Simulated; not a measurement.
# Se4Cl4Hg6, PBE: a self-consistent calculation at fixed positions

Program: an electronic-structure code (development build), plane waves with its own PAW datasets. The cell matches entry 1538505 of the Crystallography Open Database, at 1.039 times its volume per atom.

## Input

Lengths are in Å, energies in eV and positions fractional. Keys for the starting density, mixing and convergence are left out.

```yaml
crystal:
  lattice:
    - [-4.588637, 4.588637, 4.588637]
    - [4.588637, -4.588637, 4.588637]
    - [4.588637, 4.588637, -4.588637]
  atoms:
    - { symbol: Se, position: [0.548, 0.548, 0.548] }
    - { symbol: Se, position: [0.5, 0.0, 0.952] }
    - { symbol: Se, position: [0.952, 0.5, 0.0] }
    - { symbol: Se, position: [0.0, 0.952, 0.5] }
    - { symbol: Cl, position: [0.028, 0.028, 0.028] }
    - { symbol: Cl, position: [0.5, 0.0, 0.472] }
    - { symbol: Cl, position: [0.472, 0.5, 0.0] }
    - { symbol: Cl, position: [0.0, 0.472, 0.5] }
    - { symbol: Hg, position: [0.25, 0.555, 0.305] }
    - { symbol: Hg, position: [0.75, 0.945, 0.195] }
    - { symbol: Hg, position: [0.305, 0.25, 0.555] }
    - { symbol: Hg, position: [0.195, 0.75, 0.945] }
    - { symbol: Hg, position: [0.555, 0.305, 0.25] }
    - { symbol: Hg, position: [0.945, 0.195, 0.75] }
kpoints:
  mp_grid: { grid: [3, 3, 3], shift: [0.5, 0.5, 0.5] }
magnetization:
  spin_polarized: false
scf:
  occupations: { method: gaussian, width: 0.1191 }
  lower_state_search: "off"
hamiltonian:
  pseudopotentials: { kind: paw }
  xc: pbe
basis:
  ecutwfc: 420
```

## Result

- Free energy: -109081.1637 eV per cell, -7791.5117 eV per atom (its zero depends on the PAW datasets)
- Energy extrapolated to zero smearing: -109081.1637 eV per cell
- Valence electrons: 212
- k-points at the start of the run: 4
- Spin: not polarised

Electrons near each atom are the smooth valence density's integral over a sphere (radii in Å: Se 1.40, Cl 1.28, Hg 1.40). The spheres may overlap, only waves up to 11 Å⁻¹ are summed, and the values aren't ionic charges.

| Atom | Electrons |
|---|---|
| Se 1 | 15.00 |
| Se 2 | 15.00 |
| Se 3 | 15.00 |
| Se 4 | 15.00 |
| Cl 5 | 6.16 |
| Cl 6 | 6.16 |
| Cl 7 | 6.16 |
| Cl 8 | 6.16 |
| Hg 9 | 18.54 |
| Hg 10 | 18.54 |
| Hg 11 | 18.54 |
| Hg 12 | 18.54 |
| Hg 13 | 18.54 |
| Hg 14 | 18.54 |

Long-wave Fourier components of the smooth valence density, as its integral over the cell times exp(-iG·r), in electrons:

| h k l | d, Å | Re | Im |
|---|---|---|---|
| 0 0 1 | 6.489 | 0.00 | -15.0 |
| 0 1 0 | 6.489 | 0.00 | -15.0 |
| 0 1 -1 | 6.489 | 0.00 | 15.0 |
| 1 0 0 | 6.489 | 0.00 | -15.0 |
| 1 0 -1 | 6.489 | 0.00 | -15.0 |
| 1 -1 0 | 6.489 | 0.00 | 15.0 |
| 1 1 -1 | 4.589 | -54.6 | 0.00 |
| 1 -1 1 | 4.589 | -54.6 | 0.00 |
| 1 -1 -1 | 4.589 | -54.6 | 0.00 |
| 1 0 1 | 3.747 | 16.0 | 28.7 |
| 0 1 1 | 3.747 | 16.0 | 28.7 |
| 0 1 -2 | 3.747 | 16.0 | 28.7 |
| 0 2 -1 | 3.747 | -16.0 | 28.7 |
| 1 0 -2 | 3.747 | -16.0 | -28.7 |

This state isn't known to be the ground state.
